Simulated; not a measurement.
# Ni2As2Ti2, a composed functional: a self-consistent calculation at fixed positions

Program: an electronic-structure code (development build), plane waves with its own PAW datasets. The cell is a known structure type with other elements put in, at an estimated volume. It was generated, and needn't be a real material.

## Input

Lengths are in Å, energies in eV and positions fractional. Keys for the starting density, mixing and convergence are left out.

```yaml
crystal:
  lattice:
    - [3.88205497, 0.0, 0.0]
    - [0.0, 3.88205497, 0.0]
    - [0.0, 0.0, 6.11367336]
  atoms:
    - { symbol: Ni, position: [0.0, 0.0, 0.0], spin: 2.0 }
    - { symbol: Ni, position: [0.5, 0.5, 0.0], spin: -2.0 }
    - { symbol: As, position: [0.5, 0.0, 0.665] }
    - { symbol: As, position: [0.0, 0.5, 0.335] }
    - { symbol: Ti, position: [0.5, 0.0, 0.25], spin: 1.0 }
    - { symbol: Ti, position: [0.0, 0.5, 0.75], spin: -1.0 }
kpoints:
  mp_grid: { grid: [3, 3, 2], shift: [0, 0, 0] }
magnetization:
  spin_polarized: true
scf:
  occupations: { method: fermi_dirac }
hamiltonian:
  pseudopotentials: { kind: paw }
  xc:
    exchange: hjs_pbesol
    correlation: pbesol
    exx: { coeff: 0.275, omega: 0.259 }
basis:
  ecutwfc: 420
```

## Result

The hybrid ran on the mesh above. Its free energy and density were then corrected to a 5×5×3 mesh, by adding the change that a PBEsol run showed between the two meshes.

- Free energy: -26248.0387 eV per cell, -4374.6731 eV per atom (its zero depends on the PAW datasets)
- Valence electrons: 90
- k-points at the start of the run: 8
- Spin: collinear
- Total spin moment of the cell: about 0.8 μB

Electrons near each atom are the smooth valence density's integral over a sphere (radii in Å: Ni 1.38, As 1.40, Ti 1.40). The spheres may overlap, only waves up to 11 Å⁻¹ are summed, and the values aren't ionic charges. The spin moments are the program's own, from other spheres that don't overlap.

| Atom | Electrons | Spin moment, μB |
|---|---|---|
| Ni 1 | 17.90 | 0.02 |
| Ni 2 | 17.90 | 0.02 |
| As 3 | 14.12 | 0.01 |
| As 4 | 14.12 | 0.01 |
| Ti 5 | 10.98 | 0.27 |
| Ti 6 | 10.98 | 0.27 |

Long-wave Fourier components of the smooth valence density, as its integral over the cell times exp(-iG·r), in electrons:

| h k l | d, Å | Re | Im |
|---|---|---|---|
| 0 0 1 | 6.114 | 19.8 | 0.00 |
| 0 1 1 | 3.277 | 0.00 | 2.83 |
| 0 1 -1 | 3.277 | 0.00 | -2.83 |
| 1 0 1 | 3.277 | 0.00 | -2.83 |
| 1 0 -1 | 3.277 | 0.00 | 2.83 |
| 0 0 2 | 3.057 | 3.27 | 0.00 |
| 1 1 0 | 2.745 | -6.05 | 0.00 |
| 1 -1 0 | 2.745 | -6.05 | 0.00 |
| 1 1 1 | 2.504 | 33.7 | 0.00 |
| 1 1 -1 | 2.504 | 33.7 | 0.00 |
| 1 -1 1 | 2.504 | 33.7 | 0.00 |
| 1 -1 -1 | 2.504 | 33.7 | 0.00 |
| 0 1 2 | 2.402 | 0.00 | -15.0 |
| 0 1 -2 | 2.402 | 0.00 | 15.0 |

This state isn't known to be the ground state.
